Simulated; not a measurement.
# Ba2O6TbSb, PBE: a self-consistent calculation at fixed positions

Program: an electronic-structure code (development build), plane waves with its own PAW datasets. The cell is disordered. It was generated, and needn't be a real material.

## Input

Lengths are in Å, energies in eV and positions fractional. Keys for the starting density, mixing and convergence are left out.

```yaml
crystal:
  lattice:
    - [4.87708, -0.768579, -0.098356]
    - [-0.688642, 5.525258, -0.608144]
    - [1.967979, 0.415547, 6.103912]
  atoms:
    - { symbol: Ba, position: [0.816818, 0.542802, 0.207291] }
    - { symbol: Ba, position: [0.511729, 0.613869, 0.762805] }
    - { symbol: O, position: [0.493827, 0.134682, 0.014155] }
    - { symbol: O, position: [0.933046, 0.96644, 0.406741] }
    - { symbol: O, position: [0.720377, 0.077837, 0.29681] }
    - { symbol: O, position: [0.962068, 0.462864, 0.772141] }
    - { symbol: O, position: [0.269245, 0.542145, 0.364072] }
    - { symbol: O, position: [0.546321, 0.147528, 0.722669] }
    - { symbol: Tb, position: [0.021095, 0.067299, 0.919347] }
    - { symbol: Sb, position: [0.297884, 0.910904, 0.491693] }
kpoints:
  mp_grid: { grid: [4, 4, 3], shift: [0.0, 0.5, 0.5] }
magnetization:
  spin_polarized: false
scf:
  occupations: { method: fermi_dirac }
  lower_state_search: "off"
hamiltonian:
  pseudopotentials: { kind: paw }
  xc: pbe
basis:
  ecutwfc: 420
```

## Result

- Free energy: -31723.2877 eV per cell, -3172.3288 eV per atom (its zero depends on the PAW datasets)
- Energy extrapolated to zero smearing: -31722.8259 eV per cell
- Valence electrons: 90
- k-points at the start of the run: 24
- Spin: not polarised

Electrons near each atom are the smooth valence density's integral over a sphere (radii in Å: Ba 1.40, O 0.95, Tb 1.40, Sb 1.40). The spheres may overlap, only waves up to 11 Å⁻¹ are summed, and the values aren't ionic charges.

| Atom | Electrons |
|---|---|
| Ba 1 | 7.48 |
| Ba 2 | 7.47 |
| O 3 | 5.44 |
| O 4 | 5.56 |
| O 5 | 5.58 |
| O 6 | 5.52 |
| O 7 | 5.54 |
| O 8 | 5.49 |
| Tb 9 | 16.91 |
| Sb 10 | 13.21 |

Long-wave Fourier components of the smooth valence density, as its integral over the cell times exp(-iG·r), in electrons:

| h k l | d, Å | Re | Im |
|---|---|---|---|
| 0 0 1 | 6.182 | -0.56 | 5.49 |
| 0 1 0 | 5.389 | 19.3 | -3.61 |
| 1 0 0 | 4.583 | 5.97 | -2.40 |
| 1 0 1 | 4.257 | 13.1 | 9.09 |
| 0 1 -1 | 4.067 | -4.78 | -15.7 |
| 0 1 1 | 4.057 | 5.60 | -13.4 |
| 1 -1 0 | 4.056 | -2.93 | -2.00 |
| 1 -1 1 | 3.829 | 14.2 | 3.69 |
| 1 0 -1 | 3.291 | 4.30 | 8.41 |
| 1 1 0 | 3.111 | 10.7 | -3.89 |
| 0 0 2 | 3.091 | 1.52 | 19.7 |
| 1 -1 -1 | 3.076 | 9.35 | -1.92 |
| 1 1 1 | 3.001 | 7.54 | -2.29 |
| 1 0 2 | 2.947 | 7.59 | -1.96 |

This state isn't known to be the ground state.
